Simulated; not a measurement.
# TeClCu3Se3, PBEsol: a self-consistent calculation at fixed positions

Program: an electronic-structure code (development build), plane waves with its own PAW datasets. The cell is a known structure type with other elements put in, then strained and with its atoms displaced. It was generated, and needn't be a real material.

## Input

Lengths are in Å, energies in eV and positions fractional. Keys for the starting density, mixing and convergence are left out.

```yaml
crystal:
  lattice:
    - [3.490126, 2.122328, 3.420444]
    - [-3.865675, 2.201523, 3.770528]
    - [-0.119189, -4.097543, 3.456801]
  atoms:
    - { symbol: Te, position: [0.248715, 0.247638, 0.245958] }
    - { symbol: Cl, position: [0.572832, 0.571671, 0.571809] }
    - { symbol: Cu, position: [0.775143, 0.195663, 0.764783] }
    - { symbol: Cu, position: [0.760953, 0.760701, 0.199021] }
    - { symbol: Cu, position: [0.197204, 0.771289, 0.76865] }
    - { symbol: Se, position: [0.967488, 0.461433, 0.972108] }
    - { symbol: Se, position: [0.974879, 0.972976, 0.464018] }
    - { symbol: Se, position: [0.463569, 0.976058, 0.974177] }
kpoints:
  mp_grid: { grid: [4, 3, 4], shift: [0.0, 0.0, 0.0] }
magnetization:
  spin_polarized: false
scf:
  occupations: { method: fermi_dirac }
  lower_state_search: "off"
hamiltonian:
  pseudopotentials: { kind: paw }
  xc: pbesol
basis:
  ecutwfc: 420
```

## Result

- Free energy: -44001.5595 eV per cell, -5500.1949 eV per atom (its zero depends on the PAW datasets)
- Energy extrapolated to zero smearing: -44001.5577 eV per cell
- Valence electrons: 128
- k-points at the start of the run: 26
- Spin: not polarised

Electrons near each atom are the smooth valence density's integral over a sphere (radii in Å: Te 1.40, Cl 1.28, Cu 1.40, Se 1.40). The spheres may overlap, only waves up to 11 Å⁻¹ are summed, and the values aren't ionic charges.

| Atom | Electrons |
|---|---|
| Te 1 | 14.37 |
| Cl 2 | 6.27 |
| Cu 3 | 18.73 |
| Cu 4 | 18.80 |
| Cu 5 | 18.80 |
| Se 6 | 15.37 |
| Se 7 | 15.36 |
| Se 8 | 15.37 |

Long-wave Fourier components of the smooth valence density, as its integral over the cell times exp(-iG·r), in electrons:

| h k l | d, Å | Re | Im |
|---|---|---|---|
| 0 1 0 | 5.730 | 18.6 | 8.58 |
| 0 0 1 | 5.291 | 18.2 | 8.96 |
| 1 0 0 | 5.266 | 18.3 | 9.28 |
| 0 1 1 | 4.172 | -4.05 | 1.70 |
| 1 1 0 | 4.131 | -3.95 | -1.81 |
| 1 0 1 | 3.886 | -4.10 | 2.62 |
| 1 -1 0 | 3.665 | -9.05 | -0.29 |
| 0 1 -1 | 3.654 | -10.0 | -1.32 |
| 1 0 -1 | 3.595 | -9.97 | -1.72 |
| 1 1 1 | 3.535 | -37.1 | 41.6 |
| 1 -1 -1 | 3.057 | -33.0 | 53.4 |
| 1 1 -1 | 3.034 | -33.3 | -55.4 |
| 1 -1 1 | 2.971 | -33.2 | -53.4 |
| 0 2 0 | 2.865 | -16.5 | 5.40 |

This state isn't known to be the ground state.
